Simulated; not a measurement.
# ThBa2Cu2S5, PBE: a self-consistent calculation at fixed positions

Program: an electronic-structure code (development build), plane waves with its own PAW datasets. The cell is strained, with displaced atoms. It was generated, and needn't be a real material.

## Input

Lengths are in Å, energies in eV and positions fractional. Keys for the starting density, mixing and convergence are left out.

```yaml
crystal:
  lattice:
    - [-0.012611, 4.199248, -0.006132]
    - [6.992842, -2.120401, 0.083665]
    - [-2.884067, 2.120423, -8.880194]
  atoms:
    - { symbol: Th, position: [0.975204, 0.987354, 0.99289] }
    - { symbol: Ba, position: [0.195795, 0.681429, 0.347947] }
    - { symbol: Ba, position: [0.853482, 0.324811, 0.699186] }
    - { symbol: Cu, position: [0.553121, 0.800036, 0.697594] }
    - { symbol: Cu, position: [0.468368, 0.174023, 0.299084] }
    - { symbol: S, position: [0.126415, 0.993387, 0.701834] }
    - { symbol: S, position: [0.863561, 0.050039, 0.325625] }
    - { symbol: S, position: [0.405056, 0.700119, 0.937087] }
    - { symbol: S, position: [0.606826, 0.329156, 0.079945] }
    - { symbol: S, position: [0.50386, 0.485242, 0.499406] }
kpoints:
  mp_grid: { grid: [5, 3, 2], shift: [0.0, 0.0, 0.0] }
magnetization:
  spin_polarized: false
scf:
  occupations: { method: fermi_dirac }
  lower_state_search: "off"
hamiltonian:
  pseudopotentials: { kind: paw }
  xc: pbe
basis:
  ecutwfc: 420
```

## Result

- Free energy: -42908.1847 eV per cell, -4290.8185 eV per atom (its zero depends on the PAW datasets)
- Energy extrapolated to zero smearing: -42908.1836 eV per cell
- Valence electrons: 100
- k-points at the start of the run: 16
- Spin: not polarised

Electrons near each atom are the smooth valence density's integral over a sphere (radii in Å: Th 1.40, Ba 1.40, Cu 1.40, S 1.32). The spheres may overlap, only waves up to 11 Å⁻¹ are summed, and the values aren't ionic charges.

| Atom | Electrons |
|---|---|
| Th 1 | 8.47 |
| Ba 2 | 7.34 |
| Ba 3 | 7.34 |
| Cu 4 | 18.45 |
| Cu 5 | 18.62 |
| S 6 | 5.42 |
| S 7 | 5.40 |
| S 8 | 5.35 |
| S 9 | 5.23 |
| S 10 | 5.40 |

Long-wave Fourier components of the smooth valence density, as the integral over the cell of the density times exp(-iG·r), in electrons:

| h k l | d, Å | Re | Im |
|---|---|---|---|
| 0 0 1 | 8.843 | -8.68 | 1.23 |
| 0 1 0 | 6.621 | 16.9 | 0.42 |
| 0 1 -1 | 6.364 | 30.1 | 1.56 |
| 0 1 1 | 4.637 | -21.1 | -1.88 |
| 0 0 2 | 4.422 | -22.8 | 2.53 |
| 0 1 -2 | 4.379 | -18.2 | 0.61 |
| 1 -1 1 | 3.996 | -23.1 | 4.36 |
| 1 0 0 | 3.980 | -25.3 | 2.85 |
| 1 -1 0 | 3.828 | -2.20 | 2.58 |
| 1 0 1 | 3.823 | 1.22 | 4.07 |
| 0 2 -1 | 3.488 | 31.0 | 6.05 |
| 1 -1 2 | 3.479 | 21.9 | -4.22 |
| 1 0 -1 | 3.463 | 17.4 | -1.73 |
| 0 2 0 | 3.311 | -16.9 | -2.67 |

This state isn't known to be the ground state.
